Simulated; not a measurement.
# Sr4Pd4Al2, a composed functional: a self-consistent calculation at fixed positions

Program: an electronic-structure code (development build), plane waves with its own PAW datasets. The cell is strained, with displaced atoms. It was generated, and needn't be a real material.

## Input

Lengths are in Å, energies in eV and positions fractional. Keys for the starting density, mixing and convergence are left out.

```yaml
crystal:
  lattice:
    - [-5.215383, 0.138294, 2.978369]
    - [5.162412, 0.030366, 2.88709]
    - [-0.107228, 7.919507, 3.150156]
  atoms:
    - { symbol: Sr, position: [0.269132, 0.627032, 0.128835] }
    - { symbol: Sr, position: [0.707641, 0.389209, 0.914897] }
    - { symbol: Sr, position: [0.424588, 0.597685, 0.598128] }
    - { symbol: Sr, position: [0.155847, 0.984507, 0.407391] }
    - { symbol: Pd, position: [0.728704, 0.065189, 0.223517] }
    - { symbol: Pd, position: [0.315784, 0.96124, 0.762841] }
    - { symbol: Pd, position: [0.842535, 0.01401, 0.75072] }
    - { symbol: Pd, position: [0.734173, 0.581433, 0.27188] }
    - { symbol: Al, position: [0.011673, 0.979768, 0.00742] }
    - { symbol: Al, position: [0.737011, 0.261991, 0.505779] }
kpoints:
  mp_grid: { grid: [4, 4, 3], shift: [0.0, 0.0, 0.0] }
magnetization:
  spin_polarized: false
scf:
  occupations: { method: fermi_dirac, width: 0.0595 }
  lower_state_search: "off"
hamiltonian:
  pseudopotentials: { kind: paw }
  xc:
    exchange: { pbe: { weight: 1.0, kappa: 1.128, mu: 0.1288 } }
    correlation: lyp
basis:
  ecutwfc: 420
```

## Result

- Free energy: -42615.9117 eV per cell, -4261.5912 eV per atom (its zero depends on the PAW datasets)
- Energy extrapolated to zero smearing: -42615.8817 eV per cell
- Valence electrons: 118
- k-points at the start of the run: 26
- Spin: not polarised

Electrons near each atom are the smooth valence density's integral over a sphere (radii in Å: Sr 1.40, Pd 1.40, Al 1.40). The spheres may overlap, only waves up to 11 Å⁻¹ are summed, and the values aren't ionic charges.

| Atom | Electrons |
|---|---|
| Sr 1 | 8.12 |
| Sr 2 | 8.09 |
| Sr 3 | 8.11 |
| Sr 4 | 8.10 |
| Pd 5 | 17.33 |
| Pd 6 | 17.37 |
| Pd 7 | 17.27 |
| Pd 8 | 17.42 |
| Al 9 | 2.27 |
| Al 10 | 2.19 |

Long-wave Fourier components of the smooth valence density, as its integral over the cell times exp(-iG·r), in electrons:

| h k l | d, Å | Re | Im |
|---|---|---|---|
| 0 0 1 | 7.824 | 1.04 | -1.29 |
| 1 -1 0 | 5.188 | -2.07 | 0.41 |
| 1 0 1 | 4.970 | 22.1 | 5.70 |
| 0 1 1 | 4.874 | 1.10 | 18.7 |
| 1 0 0 | 4.799 | -4.79 | 21.2 |
| 0 1 0 | 4.764 | 22.9 | 7.52 |
| 1 -1 1 | 4.364 | -11.3 | -0.02 |
| 1 -1 -1 | 4.284 | -9.86 | 2.52 |
| 0 0 2 | 3.912 | -44.6 | 0.48 |
| 1 0 2 | 3.774 | -5.36 | -17.1 |
| 0 1 2 | 3.706 | -21.2 | -0.15 |
| 0 1 -1 | 3.565 | -3.98 | -24.1 |
| 1 0 -1 | 3.557 | -18.8 | 5.05 |
| 1 -1 2 | 3.154 | 24.9 | -0.23 |

This state isn't known to be the ground state.
